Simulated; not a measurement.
# Mg8Eu4, PBE: a self-consistent calculation at fixed positions

Program: an electronic-structure code (development build), plane waves with its own PAW datasets. The cell is strained, with displaced atoms. It was generated, and needn't be a real material.

## Input

Lengths are in Å, energies in eV and positions fractional. Keys for the starting density, mixing and convergence are left out.

```yaml
crystal:
  lattice:
    - [3.155708, 5.417185, -0.025107]
    - [-3.189621, 5.436764, -0.025002]
    - [-0.000169, -0.046751, 10.356663]
  atoms:
    - { symbol: Mg, position: [0.86465, 0.833616, 0.25506] }
    - { symbol: Mg, position: [0.153096, 0.663983, 0.749791] }
    - { symbol: Mg, position: [0.329712, 0.842472, 0.22838] }
    - { symbol: Mg, position: [0.163759, 0.215943, 0.754748] }
    - { symbol: Mg, position: [0.843681, 0.308899, 0.23277] }
    - { symbol: Mg, position: [0.66685, 0.1528, 0.764604] }
    - { symbol: Eu, position: [0.34282, 0.307569, 0.056753] }
    - { symbol: Eu, position: [0.650632, 0.686025, 0.55917] }
    - { symbol: Eu, position: [0.333121, 0.326234, 0.451175] }
    - { symbol: Eu, position: [0.646508, 0.676586, 0.928448] }
    - { symbol: Mg, position: [0.994726, 0.992409, 0.992416] }
    - { symbol: Mg, position: [0.986143, 0.028495, 0.511452] }
kpoints:
  mp_grid: { grid: [4, 4, 2], shift: [0.0, 0.5, 0.0] }
magnetization:
  spin_polarized: false
scf:
  occupations: { method: fermi_dirac }
  lower_state_search: "off"
hamiltonian:
  pseudopotentials: { kind: paw }
  xc: pbe
basis:
  ecutwfc: 420
```

## Result

- Free energy: -50430.2495 eV per cell, -4202.5208 eV per atom (its zero depends on the PAW datasets)
- Energy extrapolated to zero smearing: -50428.3882 eV per cell
- Valence electrons: 148
- k-points at the start of the run: 16
- Spin: not polarised

Electrons near each atom are the smooth valence density's integral over a sphere (radii in Å: Mg 1.40, Eu 1.40). The spheres may overlap, only waves up to 11 Å⁻¹ are summed, and the values aren't ionic charges.

| Atom | Electrons |
|---|---|
| Mg 1 | 8.85 |
| Mg 2 | 8.89 |
| Mg 3 | 8.85 |
| Mg 4 | 8.90 |
| Mg 5 | 8.85 |
| Mg 6 | 8.89 |
| Eu 7 | 14.68 |
| Eu 8 | 14.67 |
| Eu 9 | 14.67 |
| Eu 10 | 14.68 |
| Mg 11 | 8.90 |
| Mg 12 | 8.84 |

Long-wave Fourier components of the smooth valence density, as its integral over the cell times exp(-iG·r), in electrons:

| h k l | d, Å | Re | Im |
|---|---|---|---|
| 0 0 1 | 10.356 | 2.46 | 3.62 |
| 0 1 0 | 5.493 | 2.98 | -2.76 |
| 1 0 0 | 5.463 | -1.88 | -1.18 |
| 1 1 0 | 5.427 | -4.10 | 1.87 |
| 0 0 2 | 5.178 | 5.68 | -1.62 |
| 0 1 -1 | 4.862 | 4.58 | 3.34 |
| 0 1 1 | 4.843 | -1.03 | -3.69 |
| 1 0 -1 | 4.841 | 1.82 | 1.59 |
| 1 1 -1 | 4.825 | 1.59 | 3.67 |
| 1 0 1 | 4.823 | -3.82 | -2.34 |
| 1 1 1 | 4.789 | 2.32 | -5.14 |
| 0 1 -2 | 3.776 | -4.82 | -0.93 |
| 1 0 -2 | 3.767 | -10.6 | -0.56 |
| 1 1 -2 | 3.764 | -5.39 | -0.67 |

This state isn't known to be the ground state.
